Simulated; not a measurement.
# TeTh, PBE: a self-consistent calculation at fixed positions

Program: an electronic-structure code (development build), plane waves with its own PAW datasets. The cell is a known structure type with other elements put in, at an estimated volume. It was generated, and needn't be a real material.

## Input

Lengths are in Å, energies in eV and positions fractional. Keys for the starting density, mixing and convergence are left out.

```yaml
crystal:
  lattice:
    - [4.078606, 0.0, 0.0]
    - [-2.039303, 3.532181, 0.0]
    - [0.0, 0.0, 4.187079]
  atoms:
    - { symbol: Te, position: [0.0, 0.0, 0.0] }
    - { symbol: Th, position: [0.3333, 0.6667, 0.5] }
kpoints:
  mp_grid: { grid: [5, 5, 4], shift: [0.0, 0.0, 0.0] }
magnetization:
  spin_polarized: false
scf:
  occupations: { method: gaussian, width: 0.052 }
  lower_state_search: "off"
hamiltonian:
  pseudopotentials: { kind: paw }
  xc: pbe
basis:
  ecutwfc: 420
```

## Result

- Free energy: -20215.6611 eV per cell, -10107.8306 eV per atom (its zero depends on the PAW datasets)
- Energy extrapolated to zero smearing: -20215.6603 eV per cell
- Valence electrons: 28
- k-points at the start of the run: 27
- Spin: not polarised

Electrons near each atom are the smooth valence density's integral over a sphere (radii in Å: Te 1.40, Th 1.40). The spheres may overlap, only waves up to 11 Å⁻¹ are summed, and the values aren't ionic charges.

| Atom | Electrons |
|---|---|
| Te 1 | 14.33 |
| Th 2 | 8.56 |

Long-wave Fourier components of the smooth valence density, as its integral over the cell times exp(-iG·r), in electrons:

| h k l | d, Å | Re | Im |
|---|---|---|---|
| 0 0 1 | 4.187 | 5.44 | 0.00 |
| 0 1 0 | 3.532 | 8.13 | 4.35 |
| 1 0 0 | 3.532 | 8.13 | -4.35 |
| 1 -1 0 | 3.532 | 8.13 | 4.35 |
| 0 1 1 | 2.700 | 9.98 | -2.52 |
| 0 1 -1 | 2.700 | 9.98 | -2.52 |
| 1 0 1 | 2.700 | 9.98 | 2.52 |
| 1 0 -1 | 2.700 | 9.98 | 2.52 |
| 1 -1 1 | 2.700 | 9.98 | -2.52 |
| 1 -1 -1 | 2.700 | 9.98 | -2.52 |
| 0 0 2 | 2.094 | 7.73 | 0.00 |
| 1 1 0 | 2.039 | 7.35 | 0.00 |
| 1 -2 0 | 2.039 | 7.35 | 0.00 |
| 2 -1 0 | 2.039 | 7.35 | 0.00 |

This state isn't known to be the ground state.
